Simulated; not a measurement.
# Te4CdAl2, r2SCAN: a self-consistent calculation at fixed positions

Program: an electronic-structure code (development build), plane waves with its own PAW datasets. The cell is a known structure type with other elements put in, at an estimated volume, with no exact symmetry. It was generated, and needn't be a real material.

## Input

Lengths are in Å, energies in eV and positions fractional. Keys for the starting density, mixing and convergence are left out.

```yaml
crystal:
  lattice:
    - [-0.05773831, 5.87006463, 0.15773483]
    - [5.89638488, -0.05773831, -0.05328109]
    - [2.97343712, 2.74596186, -6.06365189]
  atoms:
    - { symbol: Te, position: [0.377597, 0.372495, 0.750616] }
    - { symbol: Te, position: [0.623127, 0.123452, 0.256289] }
    - { symbol: Te, position: [0.879767, 0.877925, 0.74585] }
    - { symbol: Te, position: [0.125505, 0.62388, 0.249252] }
    - { symbol: Cd, position: [0.004516, 0.001127, 0.000965] }
    - { symbol: Al, position: [0.745313, 0.242398, 0.50912] }
    - { symbol: Al, position: [0.494581, 0.507444, 0.003043] }
kpoints:
  mp_grid: { grid: [4, 4, 3], shift: [0.5, 0.5, 0.5] }
magnetization:
  spin_polarized: false
scf:
  occupations: { method: fermi_dirac }
  lower_state_search: "off"
hamiltonian:
  pseudopotentials: { kind: paw }
  xc: r2scan
basis:
  ecutwfc: 500
```

## Result

- Free energy: -37331.1159 eV per cell, -5333.0166 eV per atom (its zero depends on the PAW datasets)
- Energy extrapolated to zero smearing: -37331.1159 eV per cell
- Valence electrons: 90
- k-points at the start of the run: 24
- Spin: not polarised

Electrons near each atom are the smooth valence density's integral over a sphere (radii in Å: Te 1.40, Cd 1.40, Al 1.40). The spheres may overlap, only waves up to 11 Å⁻¹ are summed, and the values aren't ionic charges.

| Atom | Electrons |
|---|---|
| Te 1 | 14.32 |
| Te 2 | 14.30 |
| Te 3 | 14.34 |
| Te 4 | 14.32 |
| Cd 5 | 19.08 |
| Al 6 | 2.20 |
| Al 7 | 2.12 |

Long-wave Fourier components of the smooth valence density, as the integral over the cell of the density times exp(-iG·r), in electrons:

| h k l | d, Å | Re | Im |
|---|---|---|---|
| 0 0 1 | 6.109 | 17.0 | -0.04 |
| 1 0 0 | 5.398 | 15.6 | 0.81 |
| 0 1 1 | 5.345 | 15.3 | 1.92 |
| 0 1 0 | 5.274 | 16.0 | -1.95 |
| 1 0 1 | 5.180 | 15.6 | -2.60 |
| 1 -1 0 | 4.197 | 15.8 | -0.64 |
| 1 1 1 | 4.118 | 15.7 | -0.52 |
| 1 -1 -1 | 3.543 | 16.1 | -43.2 |
| 1 1 0 | 3.455 | 16.4 | 41.8 |
| 1 0 -1 | 3.431 | 14.1 | -1.70 |
| 1 -1 1 | 3.381 | 16.6 | 41.1 |
| 0 1 2 | 3.378 | 14.6 | -0.34 |
| 1 1 2 | 3.376 | 15.4 | -42.2 |
| 0 1 -1 | 3.324 | 12.8 | 0.39 |

This state isn't known to be the ground state.
